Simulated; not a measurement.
# Co2Cl4, PBE +U: a self-consistent calculation at fixed positions

Program: an electronic-structure code (development build), plane waves with its own PAW datasets. The cell is a known structure type with other elements put in, at an estimated volume. It was generated, and needn't be a real material.

## Input

Lengths are in Å, energies in eV and positions fractional. Keys for the starting density, mixing and convergence are left out.

```yaml
crystal:
  lattice:
    - [5.8189666, 0.0, 0.0]
    - [0.0, 5.8189666, 0.0]
    - [0.0, 0.0, 3.82510745]
  atoms:
    - { symbol: Co, position: [0.0, 0.0, 0.0], spin: 3.0 }
    - { symbol: Co, position: [0.5, 0.5, 0.5], spin: -3.0 }
    - { symbol: Cl, position: [0.304, 0.304, 0.0] }
    - { symbol: Cl, position: [0.696, 0.696, 0.0] }
    - { symbol: Cl, position: [0.804, 0.196, 0.5] }
    - { symbol: Cl, position: [0.196, 0.804, 0.5] }
kpoints:
  mp_grid: { grid: [3, 3, 5], shift: [0.0, 0.0, 0.0] }
magnetization:
  spin_polarized: true
scf:
  occupations: { method: gaussian, width: 0.0418 }
hamiltonian:
  pseudopotentials: { kind: paw }
  xc: pbe
  hubbard:
    projectors: all-electron-ortho-atomic
    sites: [{ species: Co, l: d, u_eff: 1.59 }]
basis:
  ecutwfc: 420
```

## Result

- Free energy: -14572.6516 eV per cell, -2428.7753 eV per atom (its zero depends on the PAW datasets)
- Energy extrapolated to zero smearing: -14572.6516 eV per cell
- Valence electrons: 62
- k-points at the start of the run: 12
- Spin: collinear
- Total spin moment of the cell: about 0.0 μB

Electrons near each atom are the smooth valence density's integral over a sphere (radii in Å: Co 1.39, Cl 1.28). The spheres may overlap, only waves up to 11 Å⁻¹ are summed, and the values aren't ionic charges. The spin moments are the program's own, from other spheres that don't overlap.

| Atom | Electrons | Spin moment, μB |
|---|---|---|
| Co 1 | 15.95 | 2.56 |
| Co 2 | 15.95 | -2.56 |
| Cl 3 | 6.23 | -0.03 |
| Cl 4 | 6.23 | -0.03 |
| Cl 5 | 6.23 | 0.03 |
| Cl 6 | 6.23 | 0.03 |

Long-wave Fourier components of the smooth valence density, as its integral over the cell times exp(-iG·r), in electrons:

| h k l | d, Å | Re | Im |
|---|---|---|---|
| 1 1 0 | 4.115 | 30.1 | 0.00 |
| 1 -1 0 | 4.115 | 30.1 | 0.00 |
| 0 1 1 | 3.196 | 20.4 | 0.00 |
| 0 1 -1 | 3.196 | 20.4 | 0.00 |
| 1 0 1 | 3.196 | 20.4 | 0.00 |
| 1 0 -1 | 3.196 | 20.4 | 0.00 |
| 0 2 0 | 2.909 | 14.2 | 0.00 |
| 2 0 0 | 2.909 | 14.2 | 0.00 |
| 1 1 1 | 2.801 | -11.2 | 0.00 |
| 1 1 -1 | 2.801 | -11.2 | 0.00 |
| 1 -1 1 | 2.801 | 11.2 | 0.00 |
| 1 -1 -1 | 2.801 | 11.2 | 0.00 |
| 1 2 0 | 2.602 | 6.58 | 0.00 |
| 1 -2 0 | 2.602 | -6.58 | 0.00 |

This state isn't known to be the ground state.
